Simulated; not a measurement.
# As2EuMn2, PBE: a self-consistent calculation at fixed positions

Program: an electronic-structure code (development build), plane waves with its own PAW datasets. The cell is strained, with displaced atoms. It was generated, and needn't be a real material.

## Input

Lengths are in Å, energies in eV and positions fractional. Keys for the starting density, mixing and convergence are left out.

```yaml
crystal:
  lattice:
    - [2.194025, 3.697275, 0.02048]
    - [-2.110778, 3.649212, -0.008923]
    - [0.049554, 0.011245, 7.196573]
  atoms:
    - { symbol: As, position: [0.319761, 0.377046, 0.292817] }
    - { symbol: As, position: [0.722438, 0.594495, 0.758488] }
    - { symbol: Eu, position: [0.062758, 0.978312, 0.979575] }
    - { symbol: Mn, position: [0.181655, 0.429137, 0.634462] }
    - { symbol: Mn, position: [0.669, 0.716149, 0.340894] }
kpoints:
  mp_grid: { grid: [5, 5, 3], shift: [0.0, 0.0, 0.5] }
magnetization:
  spin_polarized: true
scf:
  occupations: { method: cold, width: 0.2192 }
hamiltonian:
  pseudopotentials: { kind: paw }
  xc: pbe
basis:
  ecutwfc: 420
```

## Result

- Free energy: -26276.4921 eV per cell, -5255.2984 eV per atom (its zero depends on the PAW datasets)
- Energy extrapolated to zero smearing: -26276.5355 eV per cell
- Valence electrons: 77
- k-points at the start of the run: 38
- Spin: collinear
- Total spin moment of the cell: about 6.5 μB

Electrons near each atom are the smooth valence density's integral over a sphere (radii in Å: As 1.40, Eu 1.40, Mn 1.40). The spheres may overlap, only waves up to 11 Å⁻¹ are summed, and the values aren't ionic charges. The spin moments are the program's own, from other spheres that don't overlap.

| Atom | Electrons | Spin moment, μB |
|---|---|---|
| As 1 | 14.28 | 0.01 |
| As 2 | 14.72 | -0.03 |
| Eu 3 | 14.83 | 6.65 |
| Mn 4 | 14.75 | 2.85 |
| Mn 5 | 14.15 | -3.70 |

Long-wave Fourier components of the smooth valence density, as its integral over the cell times exp(-iG·r), in electrons:

| h k l | d, Å | Re | Im |
|---|---|---|---|
| 0 0 1 | 7.196 | -4.77 | 1.13 |
| 1 0 0 | 3.750 | 3.07 | -3.92 |
| 0 1 0 | 3.677 | -19.2 | 6.27 |
| 1 1 0 | 3.672 | -14.9 | -2.78 |
| 0 0 2 | 3.598 | -16.1 | 8.85 |
| 1 0 1 | 3.344 | 6.58 | 12.4 |
| 1 0 -1 | 3.308 | 14.5 | -11.2 |
| 0 1 -1 | 3.288 | 20.5 | 6.73 |
| 1 1 1 | 3.275 | 29.2 | -5.73 |
| 1 1 -1 | 3.267 | 12.1 | -7.51 |
| 0 1 1 | 3.261 | 18.6 | -4.48 |
| 1 0 2 | 2.614 | 2.01 | -15.7 |
| 0 1 -2 | 2.585 | 32.8 | -6.49 |
| 1 0 -2 | 2.579 | 25.5 | 0.93 |

This state isn't known to be the ground state.
